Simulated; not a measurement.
# Nb4Ir4Ge4, r2SCAN: a self-consistent calculation at fixed positions

Program: an electronic-structure code (development build), plane waves with its own PAW datasets. The cell is a slab in vacuum. It was generated, and needn't be a real material.

## Input

Lengths are in Å, energies in eV and positions fractional. Keys for the starting density, mixing and convergence are left out.

```yaml
crystal:
  lattice:
    - [4.013056, 0.0, 0.0]
    - [0.078869, 7.693714, 0.0]
    - [0.0, 0.0, 22.99538816]
  atoms:
    - { symbol: Nb, position: [0.221965, 0.685148, 0.54698987] }
    - { symbol: Nb, position: [0.773029, 0.172385, 0.41778043] }
    - { symbol: Nb, position: [0.276773, 0.825817, 0.40172683] }
    - { symbol: Nb, position: [0.743748, 0.323455, 0.56961501] }
    - { symbol: Ir, position: [0.244211, 0.430735, 0.36963934] }
    - { symbol: Ir, position: [0.727459, 0.933768, 0.59543718] }
    - { symbol: Ir, position: [0.220641, 0.054499, 0.51508476] }
    - { symbol: Ir, position: [0.776034, 0.581107, 0.4565103] }
    - { symbol: Ge, position: [0.246783, 0.368644, 0.48173607] }
    - { symbol: Ge, position: [0.795831, 0.865649, 0.49207578] }
    - { symbol: Ge, position: [0.234208, 0.122268, 0.62197405] }
    - { symbol: Ge, position: [0.698036, 0.627612, 0.63036067] }
kpoints:
  mp_grid: { grid: [5, 3, 1], shift: [0.5, 0.5, 0.0] }
magnetization:
  spin_polarized: false
scf:
  occupations: { method: methfessel_paxton, width: 0.0834 }
  lower_state_search: "off"
hamiltonian:
  pseudopotentials: { kind: paw }
  xc: r2scan
efield:
  axis: 3
  dipole_correction: true
basis:
  ecutwfc: 500
```

## Result

- Free energy: -83254.1403 eV per cell, -6937.8450 eV per atom (its zero depends on the PAW datasets)
- Energy extrapolated to zero smearing: -83254.1414 eV per cell
- Valence electrons: 176
- k-points at the start of the run: 8
- Spin: not polarised

Electrons near each atom are the smooth valence density's integral over a sphere (radii in Å: Nb 1.40, Ir 1.40, Ge 1.40). The spheres may overlap, only waves up to 11 Å⁻¹ are summed, and the values aren't ionic charges.

| Atom | Electrons |
|---|---|
| Nb 1 | 11.16 |
| Nb 2 | 10.87 |
| Nb 3 | 10.83 |
| Nb 4 | 10.98 |
| Ir 5 | 15.64 |
| Ir 6 | 16.06 |
| Ir 7 | 16.14 |
| Ir 8 | 15.96 |
| Ge 9 | 13.22 |
| Ge 10 | 13.74 |
| Ge 11 | 13.06 |
| Ge 12 | 12.91 |

Long-wave Fourier components of the smooth valence density, as the integral over the cell of the density times exp(-iG·r), in electrons:

| h k l | d, Å | Re | Im |
|---|---|---|---|
| 0 0 1 | 22.995 | -151 | 7.18 |
| 0 0 2 | 11.498 | 89.6 | -10.3 |
| 0 1 0 | 7.694 | 2.27 | 2.84 |
| 0 0 3 | 7.665 | -23.7 | 7.36 |
| 0 1 1 | 7.296 | -8.81 | 11.4 |
| 0 1 -1 | 7.296 | 0.88 | -17.7 |
| 0 1 2 | 6.394 | 13.0 | -18.2 |
| 0 1 -2 | 6.394 | 1.10 | 25.6 |
| 0 0 4 | 5.749 | -17.4 | 0.25 |
| 0 1 3 | 5.430 | -10.1 | 15.6 |
| 0 1 -3 | 5.430 | -4.94 | -23.5 |
| 0 1 4 | 4.605 | 0.90 | -7.70 |
| 0 1 -4 | 4.605 | 5.96 | 14.4 |
| 0 0 5 | 4.599 | 23.3 | -8.78 |

This state isn't known to be the ground state.
